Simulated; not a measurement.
# MgLa, r2SCAN: a self-consistent calculation at fixed positions

Program: an electronic-structure code (development build), plane waves with its own PAW datasets. The cell is strained, with displaced atoms. It was generated, and needn't be a real material.

## Input

Lengths are in Å, energies in eV and positions fractional. Keys for the starting density, mixing and convergence are left out.

```yaml
crystal:
  lattice:
    - [4.01223, -0.057325, -0.022696]
    - [-0.057325, 3.952402, 0.001796]
    - [-0.022696, 0.001796, 4.040329]
  atoms:
    - { symbol: Mg, position: [0.971742, 0.946473, 0.950745] }
    - { symbol: La, position: [0.495566, 0.528973, 0.507324] }
kpoints:
  mp_grid: { grid: [5, 5, 5], shift: [0.5, 0.5, 0.0] }
magnetization:
  spin_polarized: false
scf:
  occupations: { method: cold, width: 0.0169 }
  lower_state_search: "off"
hamiltonian:
  pseudopotentials: { kind: paw }
  xc: r2scan
basis:
  ecutwfc: 500
```

## Result

- Free energy: -8191.0553 eV per cell, -4095.5277 eV per atom (its zero depends on the PAW datasets)
- Energy extrapolated to zero smearing: -8191.0552 eV per cell
- Valence electrons: 21
- k-points at the start of the run: 63
- Spin: not polarised

Electrons near each atom are the smooth valence density's integral over a sphere (radii in Å: Mg 1.40, La 1.40). The spheres may overlap, only waves up to 11 Å⁻¹ are summed, and the values aren't ionic charges.

| Atom | Electrons |
|---|---|
| Mg 1 | 8.90 |
| La 2 | 8.18 |

Long-wave Fourier components of the smooth valence density, as its integral over the cell times exp(-iG·r), in electrons:

| h k l | d, Å | Re | Im |
|---|---|---|---|
| 0 0 1 | 4.040 | 1.71 | 2.74 |
| 1 0 0 | 4.011 | 1.96 | 1.26 |
| 0 1 0 | 3.951 | 1.80 | 3.70 |
| 1 0 -1 | 2.862 | 10.4 | -0.64 |
| 1 -1 0 | 2.856 | 10.3 | -0.35 |
| 1 0 1 | 2.830 | 9.57 | 3.17 |
| 0 1 1 | 2.826 | 8.89 | 3.36 |
| 0 1 -1 | 2.824 | 10.3 | -0.29 |
| 1 1 0 | 2.775 | 9.25 | 2.83 |
| 1 -1 -1 | 2.342 | 3.23 | -3.41 |
| 1 -1 1 | 2.323 | 3.82 | 0.55 |
| 1 1 -1 | 2.295 | 3.79 | 1.50 |
| 1 1 1 | 2.280 | 1.98 | 4.93 |
| 0 0 2 | 2.020 | 6.26 | 3.22 |

This state isn't known to be the ground state.
